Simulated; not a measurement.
# Ba2F4, PBE: a self-consistent calculation at fixed positions

Program: an electronic-structure code (development build), plane waves with its own PAW datasets. The cell is a known structure type with other elements put in, then strained and with its atoms displaced. It was generated, and needn't be a real material.

## Input

Lengths are in Å, energies in eV and positions fractional. Keys for the starting density, mixing and convergence are left out.

```yaml
crystal:
  lattice:
    - [3.617644, 2.315092, -0.024697]
    - [3.608685, -2.300473, 0.005593]
    - [1.889172, 0.051991, -6.938347]
  atoms:
    - { symbol: Ba, position: [0.191459, 0.801697, 0.763544], spin: 0.1667 }
    - { symbol: Ba, position: [0.80716, 0.193401, 0.253207], spin: 0.1667 }
    - { symbol: F, position: [0.428519, 0.128842, 0.967385], spin: 0.1667 }
    - { symbol: F, position: [0.863452, 0.58522, 0.53352], spin: 0.1667 }
    - { symbol: F, position: [0.575253, 0.828085, 0.023623], spin: 0.1667 }
    - { symbol: F, position: [0.182818, 0.405064, 0.464296], spin: 0.1667 }
kpoints:
  mp_grid: { grid: [5, 5, 3], shift: [0.5, 0.5, 0.0] }
magnetization:
  spin_polarized: true
scf:
  occupations: { method: fermi_dirac, width: 0.0704 }
hamiltonian:
  pseudopotentials: { kind: paw }
  xc: pbe
basis:
  ecutwfc: 420
total_charge: 1.0
```

## Result

- Free energy: -15128.1620 eV per cell, -2521.3603 eV per atom (its zero depends on the PAW datasets)
- Energy extrapolated to zero smearing: -15128.1309 eV per cell
- Valence electrons: 47
- k-points at the start of the run: 38
- Spin: collinear
- Total spin moment of the cell: about 0.8 μB

Electrons near each atom are the smooth valence density's integral over a sphere (radii in Å: Ba 1.40, F 0.96). The spheres may overlap, only waves up to 11 Å⁻¹ are summed, and the values aren't ionic charges. The spin moments are the program's own, from other spheres that don't overlap.

| Atom | Electrons | Spin moment, μB |
|---|---|---|
| Ba 1 | 7.32 | 0.03 |
| Ba 2 | 7.32 | 0.01 |
| F 3 | 7.31 | 0.07 |
| F 4 | 7.04 | 0.22 |
| F 5 | 7.32 | 0.07 |
| F 6 | 7.05 | 0.21 |

Long-wave Fourier components of the smooth valence density, as its integral over the cell times exp(-iG·r), in electrons:

| h k l | d, Å | Re | Im |
|---|---|---|---|
| 0 0 1 | 6.933 | 0.51 | 0.25 |
| 1 0 0 | 3.848 | -0.76 | -0.78 |
| 0 1 0 | 3.847 | -0.13 | 0.65 |
| 1 0 1 | 3.615 | -8.56 | 0.54 |
| 0 1 1 | 3.575 | 7.72 | 1.94 |
| 1 1 1 | 3.509 | 0.64 | -2.86 |
| 1 1 0 | 3.484 | -11.6 | 0.12 |
| 0 0 2 | 3.466 | 12.5 | 1.66 |
| 0 1 -1 | 3.186 | 22.0 | 1.21 |
| 1 0 -1 | 3.160 | -20.7 | 0.57 |
| 1 1 2 | 2.867 | -26.8 | -0.24 |
| 1 1 -1 | 2.826 | 0.44 | -1.74 |
| 1 0 2 | 2.805 | -0.15 | -1.28 |
| 0 1 2 | 2.768 | 0.47 | 1.58 |

This state isn't known to be the ground state.
